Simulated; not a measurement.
# Ba3MgTa2F9, PBE: a self-consistent calculation at fixed positions

Program: an electronic-structure code (development build), plane waves with its own PAW datasets. The cell is a known structure type with other elements put in, then strained and with its atoms displaced. It was generated, and needn't be a real material.

## Input

Lengths are in Å, energies in eV and positions fractional. Keys for the starting density, mixing and convergence are left out.

```yaml
crystal:
  lattice:
    - [6.080961, -0.147533, 0.102839]
    - [-3.168243, 5.213496, -0.090266]
    - [0.126349, -0.055111, 7.525504]
  atoms:
    - { symbol: Ba, position: [0.345224, 0.64721, 0.671924] }
    - { symbol: Ba, position: [0.660905, 0.345494, 0.303871] }
    - { symbol: Ba, position: [0.021253, 0.037475, 0.003528] }
    - { symbol: Mg, position: [0.01632, 0.013599, 0.493628] }
    - { symbol: Ta, position: [0.309704, 0.658044, 0.151316] }
    - { symbol: Ta, position: [0.678701, 0.331263, 0.823416] }
    - { symbol: F, position: [0.52544, 0.010537, 0.006758] }
    - { symbol: F, position: [0.013171, 0.517802, 0.991955] }
    - { symbol: F, position: [0.483287, 0.487739, 0.978971] }
    - { symbol: F, position: [0.179466, 0.338731, 0.326371] }
    - { symbol: F, position: [0.637569, 0.85263, 0.343716] }
    - { symbol: F, position: [0.144148, 0.813158, 0.322066] }
    - { symbol: F, position: [0.361695, 0.176168, 0.679577] }
    - { symbol: F, position: [0.834455, 0.647077, 0.664211] }
    - { symbol: F, position: [0.79545, 0.149224, 0.672387] }
kpoints:
  mp_grid: { grid: [4, 4, 3], shift: [0.0, 0.5, 0.5] }
magnetization:
  spin_polarized: false
scf:
  occupations: { method: fermi_dirac }
  lower_state_search: "off"
hamiltonian:
  pseudopotentials: { kind: paw }
  xc: pbe
basis:
  ecutwfc: 420
```

## Result

- Free energy: -46917.3922 eV per cell, -3127.8261 eV per atom (its zero depends on the PAW datasets)
- Energy extrapolated to zero smearing: -46917.1831 eV per cell
- Valence electrons: 129
- k-points at the start of the run: 24
- Spin: not polarised

Electrons near each atom are the smooth valence density's integral over a sphere (radii in Å: Ba 1.40, Mg 1.40, Ta 1.40, F 0.96). The spheres may overlap, only waves up to 11 Å⁻¹ are summed, and the values aren't ionic charges.

| Atom | Electrons |
|---|---|
| Ba 1 | 7.42 |
| Ba 2 | 7.42 |
| Ba 3 | 7.46 |
| Mg 4 | 9.06 |
| Ta 5 | 11.60 |
| Ta 6 | 11.79 |
| F 7 | 6.75 |
| F 8 | 6.79 |
| F 9 | 6.74 |
| F 10 | 6.73 |
| F 11 | 6.70 |
| F 12 | 6.73 |
| F 13 | 6.76 |
| F 14 | 6.73 |
| F 15 | 6.77 |

Long-wave Fourier components of the smooth valence density, as its integral over the cell times exp(-iG·r), in electrons:

| h k l | d, Å | Re | Im |
|---|---|---|---|
| 0 0 1 | 7.522 | 4.99 | 0.96 |
| 1 -1 0 | 5.343 | -4.81 | 0.69 |
| 0 1 0 | 5.135 | -3.77 | -3.21 |
| 1 0 0 | 5.119 | -3.00 | -1.29 |
| 1 -1 1 | 4.432 | -0.28 | 1.19 |
| 1 -1 -1 | 4.283 | -27.6 | 1.14 |
| 1 0 1 | 4.274 | -27.6 | -5.42 |
| 0 1 -1 | 4.268 | -28.1 | 0.38 |
| 0 1 1 | 4.214 | 1.05 | -2.64 |
| 1 0 -1 | 4.191 | 5.23 | 1.12 |
| 0 0 2 | 3.761 | -3.29 | 0.05 |
| 1 -1 2 | 3.129 | 15.1 | 7.57 |
| 1 0 2 | 3.062 | 2.40 | -1.58 |
| 0 1 -2 | 3.054 | 2.07 | 2.04 |

This state isn't known to be the ground state.
